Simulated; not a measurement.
# O2NaPd, a composed functional: a self-consistent calculation at fixed positions

Program: an electronic-structure code (development build), plane waves with its own PAW datasets. The cell is a known structure type with other elements put in, at an estimated volume. It was generated, and needn't be a real material.

## Input

Lengths are in Å, energies in eV and positions fractional. Keys for the starting density, mixing and convergence are left out.

```yaml
crystal:
  lattice:
    - [2.768952, 0.0, 0.0]
    - [1.384113, 5.286119, 0.0]
    - [1.382985, -0.033826, 3.201072]
  atoms:
    - { symbol: O, position: [0.425, 0.23, 0.92] }
    - { symbol: O, position: [0.575, 0.77, 0.08] }
    - { symbol: Na, position: [0.0, 0.5, 0.5] }
    - { symbol: Pd, position: [0.0, 0.0, 0.0], spin: 1.0 }
kpoints:
  mp_grid: { grid: [4, 2, 3], shift: [0, 0, 0] }
magnetization:
  spin_polarized: true
scf:
  occupations: { method: fermi_dirac }
hamiltonian:
  pseudopotentials: { kind: paw }
  xc:
    exchange: pbe
    correlation: pbe
    exx: [{ coeff: 0.273, omega: 0.861 }, { coeff: 0.073 }]
basis:
  ecutwfc: 420
```

## Result

The hybrid ran on the mesh above. Its free energy and density were then corrected to a 7×4×6 mesh, by adding the change that a PBE run showed between the two meshes.

- Free energy: -9593.4947 eV per cell, -2398.3737 eV per atom (its zero depends on the PAW datasets)
- Valence electrons: 39
- k-points at the start of the run: 14
- Spin: collinear, with every site's spin moment under 0.01 μB

Electrons near each atom are the smooth valence density's integral over a sphere (radii in Å: O 0.95, Na 1.40, Pd 1.40). The spheres may overlap, only waves up to 11 Å⁻¹ are summed, and the values aren't ionic charges.

| Atom | Electrons |
|---|---|
| O 1 | 5.80 |
| O 2 | 5.80 |
| Na 3 | 8.47 |
| Pd 4 | 18.52 |

Long-wave Fourier components of the smooth valence density, as its integral over the cell times exp(-iG·r), in electrons:

| h k l | d, Å | Re | Im |
|---|---|---|---|
| 0 1 0 | 5.286 | 8.77 | 0.00 |
| 0 0 1 | 3.201 | 13.3 | 0.00 |
| 0 1 -1 | 2.751 | 13.9 | 0.00 |
| 0 1 1 | 2.725 | 21.8 | 0.00 |
| 0 2 0 | 2.643 | 8.77 | 0.00 |
| 1 1 0 | 2.474 | -0.72 | 0.00 |
| 1 0 1 | 2.473 | -0.72 | 0.00 |
| 1 0 0 | 2.469 | 8.93 | 0.00 |
| 1 1 1 | 2.468 | 8.93 | 0.00 |
| 1 2 0 | 2.066 | 18.1 | 0.00 |
| 1 -1 1 | 2.065 | 18.1 | 0.00 |
| 1 -1 0 | 2.058 | 4.47 | 0.00 |
| 1 2 1 | 2.057 | 4.47 | 0.00 |
| 0 2 -1 | 2.049 | -3.69 | 0.00 |

This state isn't known to be the ground state.
